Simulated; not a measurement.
# N2Si2C2, CAM-B3LYP: a self-consistent calculation at fixed positions

Program: an electronic-structure code (development build), plane waves with its own PAW datasets. The cell is strained, with displaced atoms. It was generated, and needn't be a real material.

## Input

Lengths are in Å, energies in eV and positions fractional. Keys for the starting density, mixing and convergence are left out.

```yaml
crystal:
  lattice:
    - [-2.095304, -0.047397, 2.049237]
    - [2.150149, 0.01425, 2.104082]
    - [0.061648, 4.309325, -0.033147]
  atoms:
    - { symbol: "N", position: [0.98307, 0.523366, 0.250432] }
    - { symbol: "N", position: [0.484939, 0.009624, 0.747826] }
    - { symbol: Si, position: [0.009049, 0.029134, 0.987738] }
    - { symbol: Si, position: [0.484652, 0.463298, 0.499206] }
    - { symbol: C, position: [0.988058, 0.5041, 0.735977] }
    - { symbol: C, position: [0.472878, 0.97942, 0.225378] }
kpoints:
  mp_grid: { grid: [5, 4, 3], shift: [0, 0, 0] }
magnetization:
  spin_polarized: false
scf:
  occupations: { method: fermi_dirac }
hamiltonian:
  pseudopotentials: { kind: paw }
  xc: cam_b3lyp
basis:
  ecutwfc: 420
```

## Result

The hybrid ran on the mesh above. Its free energy and density were then corrected to a 6×6×4 mesh, by adding the change that a BLYP run showed between the two meshes.

- Free energy: -2533.3567 eV per cell, -422.2261 eV per atom (its zero depends on the PAW datasets)
- Valence electrons: 26
- k-points at the start of the run: 31
- Spin: not polarised

Electrons near each atom are the smooth valence density's integral over a sphere (radii in Å: N 1.02, Si 1.40, C 1.06). The spheres may overlap, only waves up to 11 Å⁻¹ are summed, and the values aren't ionic charges.

| Atom | Electrons |
|---|---|
| N 1 | 5.27 |
| N 2 | 5.38 |
| Si 3 | 7.03 |
| Si 4 | 6.88 |
| C 5 | 4.53 |
| C 6 | 4.45 |

Long-wave Fourier components of the smooth valence density, as its integral over the cell times exp(-iG·r), in electrons:

| h k l | d, Å | Re | Im |
|---|---|---|---|
| 0 0 1 | 4.308 | 0.14 | 0.23 |
| 0 1 0 | 3.008 | 0.04 | 0.11 |
| 1 0 0 | 2.929 | 0.06 | -0.38 |
| 0 1 1 | 2.476 | 2.43 | 1.79 |
| 1 0 -1 | 2.458 | 0.68 | 1.65 |
| 0 1 -1 | 2.456 | 0.83 | -1.68 |
| 1 0 1 | 2.387 | 0.69 | -1.82 |
| 0 0 2 | 2.154 | -7.40 | -0.82 |
| 1 -1 0 | 2.122 | -7.33 | -1.26 |
| 1 1 0 | 2.076 | -7.27 | -0.54 |
| 1 -1 -1 | 1.926 | 0.12 | 0.08 |
| 1 1 -1 | 1.882 | 0.10 | -0.06 |
| 1 -1 1 | 1.882 | -0.19 | -0.08 |
| 1 1 1 | 1.858 | -0.14 | -0.24 |

This state isn't known to be the ground state.
